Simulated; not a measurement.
# Ni10Yb2, PBE: a self-consistent calculation at fixed positions

Program: an electronic-structure code (development build), plane waves with its own PAW datasets. The cell matches entry 1538923 of the Crystallography Open Database, at 0.984 times its volume per atom.

## Input

Lengths are in Å, energies in eV and positions fractional. Keys for the starting density, mixing and convergence are left out.

```yaml
crystal:
  lattice:
    - [2.40041955, 4.15765001, 0.0]
    - [7.20125864, -4.15765001, 0.0]
    - [0.0, 0.0, 3.95527067]
  atoms:
    - { symbol: Ni, position: [0.25, 0.25, 0.5] }
    - { symbol: Ni, position: [0.75, 0.75, 0.5] }
    - { symbol: Ni, position: [0.0, 0.5, 0.5] }
    - { symbol: Ni, position: [0.5, 0.0, 0.5] }
    - { symbol: Ni, position: [0.25, 0.75, 0.5] }
    - { symbol: Ni, position: [0.75, 0.25, 0.5] }
    - { symbol: Ni, position: [0.0, 0.3333, 0.0] }
    - { symbol: Ni, position: [0.5, 0.8333, 0.0] }
    - { symbol: Ni, position: [0.49995, 0.16665, 0.0] }
    - { symbol: Ni, position: [0.99995, 0.66665, 0.0] }
    - { symbol: Yb, position: [0.0, 0.0, 0.0] }
    - { symbol: Yb, position: [0.5, 0.5, 0.0] }
kpoints:
  mp_grid: { grid: [4, 2, 5], shift: [0.0, 0.0, 0.0] }
magnetization:
  spin_polarized: true
scf:
  occupations: { method: fermi_dirac, width: 0.0121 }
hamiltonian:
  pseudopotentials: { kind: paw }
  xc: pbe
basis:
  ecutwfc: 420
```

## Result

- Free energy: -85989.5123 eV per cell, -7165.7927 eV per atom (its zero depends on the PAW datasets)
- Energy extrapolated to zero smearing: -85989.5049 eV per cell
- Valence electrons: 228
- k-points at the start of the run: 18
- Spin: collinear

Electrons near each atom are the smooth valence density's integral over a sphere (radii in Å: Ni 1.38, Yb 1.40). The spheres may overlap, only waves up to 11 Å⁻¹ are summed, and the values aren't ionic charges. The spin moments are the program's own, from other spheres that don't overlap.

| Atom | Electrons | Spin moment, μB |
|---|---|---|
| Ni 1 | 17.92 | 0.53 |
| Ni 2 | 17.92 | 0.53 |
| Ni 3 | 17.92 | 0.51 |
| Ni 4 | 17.92 | 0.51 |
| Ni 5 | 17.92 | 0.53 |
| Ni 6 | 17.92 | 0.53 |
| Ni 7 | 17.92 | 0.45 |
| Ni 8 | 17.92 | 0.45 |
| Ni 9 | 17.92 | 0.45 |
| Ni 10 | 17.92 | 0.45 |
| Yb 11 | 22.25 | 0.36 |
| Yb 12 | 22.25 | 0.36 |

Long-wave Fourier components of the smooth valence density, as its integral over the cell times exp(-iG·r), in electrons:

| h k l | d, Å | Re | Im |
|---|---|---|---|
| 1 -1 0 | 4.158 | -23.2 | 0.00 |
| 1 1 0 | 4.158 | -23.2 | -0.01 |
| 0 2 0 | 4.158 | -23.2 | -0.01 |
| 0 0 1 | 3.955 | 7.47 | 0.00 |
| 1 -1 1 | 2.866 | 31.9 | 0.00 |
| 1 -1 -1 | 2.866 | 31.9 | 0.00 |
| 1 1 1 | 2.866 | 31.9 | -0.01 |
| 1 1 -1 | 2.866 | 31.9 | -0.01 |
| 0 2 1 | 2.866 | 31.9 | -0.01 |
| 0 2 -1 | 2.866 | 31.9 | -0.01 |
| 2 0 0 | 2.400 | 51.9 | 0.02 |
| 1 -3 0 | 2.400 | 51.9 | -0.02 |
| 1 3 0 | 2.400 | 51.9 | 0.03 |
| 2 -2 0 | 2.079 | 67.6 | 0.00 |

This state isn't known to be the ground state.
